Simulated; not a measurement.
# Rb2F8O4B2, a composed functional: a self-consistent calculation at fixed positions

Program: an electronic-structure code (development build), plane waves with its own PAW datasets. The cell is disordered. It was generated, and needn't be a real material.

## Input

Lengths are in Å, energies in eV and positions fractional. Keys for the starting density, mixing and convergence are left out.

```yaml
crystal:
  lattice:
    - [6.166056, -0.888031, 0.536434]
    - [1.468741, 6.891889, -0.113057]
    - [0.509889, -0.348529, 6.205001]
  atoms:
    - { symbol: Rb, position: [0.167976, 0.939392, 0.048665] }
    - { symbol: Rb, position: [0.315843, 0.538131, 0.499043] }
    - { symbol: F, position: [0.475352, 0.183354, 0.727386] }
    - { symbol: F, position: [0.77446, 0.434712, 0.617152] }
    - { symbol: O, position: [0.729707, 0.404465, 0.153577] }
    - { symbol: O, position: [0.688113, 0.976746, 0.934124] }
    - { symbol: F, position: [0.493088, 0.935255, 0.575839] }
    - { symbol: F, position: [0.774243, 0.144768, 0.57153] }
    - { symbol: F, position: [0.78892, 0.873139, 0.622672] }
    - { symbol: F, position: [0.711079, 0.272346, 0.864693] }
    - { symbol: F, position: [0.075108, 0.096676, 0.610159] }
    - { symbol: F, position: [0.524068, 0.196684, 0.16956] }
    - { symbol: B, position: [0.025908, 0.36987, 0.920662] }
    - { symbol: B, position: [0.389328, 0.402971, 0.979587] }
    - { symbol: O, position: [0.620885, 0.842407, 0.265342] }
    - { symbol: O, position: [0.946784, 0.303726, 0.342996] }
kpoints:
  mp_grid: { grid: [3, 3, 3], shift: [0.5, 0.5, 0.0] }
magnetization:
  spin_polarized: false
scf:
  occupations: { method: fermi_dirac, width: 0.0787 }
  lower_state_search: "off"
hamiltonian:
  pseudopotentials: { kind: paw }
  xc: { exchange: r2scan, correlation: pbe }
basis:
  ecutwfc: 500
```

## Result

- Free energy: -15572.7259 eV per cell, -973.2954 eV per atom (its zero depends on the PAW datasets)
- Energy extrapolated to zero smearing: -15572.5417 eV per cell
- Valence electrons: 104
- k-points at the start of the run: 14
- Spin: not polarised

Electrons near each atom are the smooth valence density's integral over a sphere (radii in Å: Rb 1.40, F 0.96, O 0.95, B 1.15). The spheres may overlap, only waves up to 11 Å⁻¹ are summed, and the values aren't ionic charges.

| Atom | Electrons |
|---|---|
| Rb 1 | 7.44 |
| Rb 2 | 7.45 |
| F 3 | 6.55 |
| F 4 | 6.51 |
| O 5 | 5.19 |
| O 6 | 5.09 |
| F 7 | 6.47 |
| F 8 | 6.41 |
| F 9 | 6.45 |
| F 10 | 6.53 |
| F 11 | 6.50 |
| F 12 | 6.55 |
| B 13 | 1.81 |
| B 14 | 1.87 |
| O 15 | 5.13 |
| O 16 | 5.14 |

Long-wave Fourier components of the smooth valence density, as its integral over the cell times exp(-iG·r), in electrons:

| h k l | d, Å | Re | Im |
|---|---|---|---|
| 0 1 0 | 7.017 | 16.7 | -25.0 |
| 1 0 0 | 6.140 | -12.4 | 24.4 |
| 0 0 1 | 6.127 | -11.6 | 11.5 |
| 1 1 0 | 4.805 | 5.96 | 1.92 |
| 1 0 1 | 4.784 | -9.43 | -2.07 |
| 0 1 -1 | 4.774 | -5.61 | -11.3 |
| 0 1 1 | 4.471 | 6.18 | 5.89 |
| 1 -1 0 | 4.456 | -15.1 | 2.62 |
| 1 0 -1 | 3.996 | 1.86 | -2.54 |
| 1 1 1 | 3.966 | -4.12 | 6.63 |
| 1 -1 1 | 3.939 | -1.27 | -17.5 |
| 1 1 -1 | 3.619 | 9.86 | 3.02 |
| 0 2 0 | 3.509 | 3.72 | 13.5 |
| 1 -1 -1 | 3.342 | -3.46 | -16.4 |

This state isn't known to be the ground state.
